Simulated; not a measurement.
# PtCuGa3, revPBE: a self-consistent calculation at fixed positions

Program: an electronic-structure code (development build), plane waves with its own PAW datasets. The cell is a slab in vacuum. It was generated, and needn't be a real material.

## Input

Lengths are in Å, energies in eV and positions fractional. Keys for the starting density, mixing and convergence are left out.

```yaml
crystal:
  lattice:
    - [5.765729, 0.0, 0.0]
    - [1.180914, -3.790841, 0.0]
    - [0.0, 0.0, 15.509584]
  atoms:
    - { symbol: Pt, position: [0.013122, 0.070669, 0.207153] }
    - { symbol: Cu, position: [0.038741, 0.515498, 0.065974] }
    - { symbol: Ga, position: [0.424459, 0.321851, 0.150104] }
    - { symbol: Ga, position: [0.279884, 0.868112, 0.032232] }
    - { symbol: Ga, position: [0.653627, 0.709566, 0.113893] }
kpoints:
  mp_grid: { grid: [3, 5, 1], shift: [0.5, 0.0, 0.0] }
magnetization:
  spin_polarized: false
scf:
  occupations: { method: fermi_dirac, width: 0.0107 }
  lower_state_search: "off"
hamiltonian:
  pseudopotentials: { kind: paw }
  xc: revpbe
basis:
  ecutwfc: 420
```

## Result

- Free energy: -30519.3867 eV per cell, -6103.8773 eV per atom (its zero depends on the PAW datasets)
- Energy extrapolated to zero smearing: -30519.3853 eV per cell
- Valence electrons: 76
- k-points at the start of the run: 8
- Spin: not polarised

Electrons near each atom are the smooth valence density's integral over a sphere (radii in Å: Pt 1.40, Cu 1.40, Ga 1.40). The spheres may overlap, only waves up to 11 Å⁻¹ are summed, and the values aren't ionic charges.

| Atom | Electrons |
|---|---|
| Pt 1 | 16.61 |
| Cu 2 | 18.60 |
| Ga 3 | 11.99 |
| Ga 4 | 11.97 |
| Ga 5 | 12.19 |

Long-wave Fourier components of the smooth valence density, as its integral over the cell times exp(-iG·r), in electrons:

| h k l | d, Å | Re | Im |
|---|---|---|---|
| 0 0 1 | 15.510 | 51.5 | -45.8 |
| 0 0 2 | 7.755 | 7.07 | -50.2 |
| 1 0 0 | 5.505 | 13.5 | -12.4 |
| 1 0 1 | 5.188 | 3.40 | -19.5 |
| 1 0 -1 | 5.188 | 9.75 | -2.43 |
| 0 0 3 | 5.170 | -13.0 | -25.2 |
| 1 0 2 | 4.489 | -4.62 | -11.9 |
| 1 0 -2 | 4.489 | 2.69 | -5.38 |
| 0 0 4 | 3.877 | -6.30 | -8.55 |
| 0 1 0 | 3.791 | -4.20 | 4.10 |
| 1 0 3 | 3.768 | 2.62 | -5.72 |
| 1 0 -3 | 3.768 | 8.69 | -11.7 |
| 0 1 1 | 3.682 | -13.2 | 8.16 |
| 0 1 -1 | 3.682 | -5.02 | 10.1 |

This state isn't known to be the ground state.
